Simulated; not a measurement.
# La2Se2, HSE06: a self-consistent calculation at fixed positions

Program: an electronic-structure code (development build), plane waves with its own PAW datasets. The cell is strained, with displaced atoms. It was generated, and needn't be a real material.

## Input

Lengths are in Å, energies in eV and positions fractional. Keys for the starting density, mixing and convergence are left out.

```yaml
crystal:
  lattice:
    - [-2.957625, -0.064605, 3.154845]
    - [2.811016, 0.103808, 3.008236]
    - [0.168413, 6.066042, 0.039203]
  atoms:
    - { symbol: La, position: [0.01214, 0.012435, 0.020956] }
    - { symbol: La, position: [0.473728, 0.514266, 0.504124] }
    - { symbol: Se, position: [0.016675, 0.996619, 0.501793] }
    - { symbol: Se, position: [0.510245, 0.486406, 0.01533] }
kpoints:
  mp_grid: { grid: [3, 3, 2], shift: [0, 0, 0] }
magnetization:
  spin_polarized: false
scf:
  occupations: { method: gaussian, width: 0.0211 }
hamiltonian:
  pseudopotentials: { kind: paw }
  xc: hse06
basis:
  ecutwfc: 420
```

## Result

The hybrid ran on the mesh above. Its free energy and density were then corrected to a 4×5×3 mesh, by adding the change that a PBE run showed between the two meshes.

- Free energy: -23458.2769 eV per cell, -5864.5692 eV per atom (its zero depends on the PAW datasets)
- Valence electrons: 54
- k-points at the start of the run: 10
- Spin: not polarised

Electrons near each atom are the smooth valence density's integral over a sphere (radii in Å: La 1.40, Se 1.40). The spheres may overlap, only waves up to 11 Å⁻¹ are summed, and the values aren't ionic charges.

| Atom | Electrons |
|---|---|
| La 1 | 8.22 |
| La 2 | 8.25 |
| Se 3 | 15.28 |
| Se 4 | 15.25 |

Long-wave Fourier components of the smooth valence density, as its integral over the cell times exp(-iG·r), in electrons:

| h k l | d, Å | Re | Im |
|---|---|---|---|
| 0 0 1 | 6.058 | -0.13 | -2.11 |
| 1 0 0 | 4.313 | 0.02 | -2.09 |
| 0 1 0 | 4.104 | 0.04 | -0.76 |
| 1 0 -1 | 3.569 | -13.9 | 2.03 |
| 0 1 1 | 3.481 | -14.0 | -1.62 |
| 1 0 1 | 3.461 | -13.9 | 2.96 |
| 0 1 -1 | 3.320 | -13.7 | -2.54 |
| 1 1 0 | 3.078 | 30.5 | -1.02 |
| 0 0 2 | 3.029 | 29.6 | -3.60 |
| 1 -1 0 | 2.878 | 28.2 | -1.99 |
| 1 1 1 | 2.761 | -0.13 | -0.95 |
| 1 1 -1 | 2.728 | -0.04 | 1.55 |
| 1 -1 -1 | 2.660 | 0.14 | 0.20 |
| 1 -1 1 | 2.544 | -0.15 | -2.04 |

This state isn't known to be the ground state.
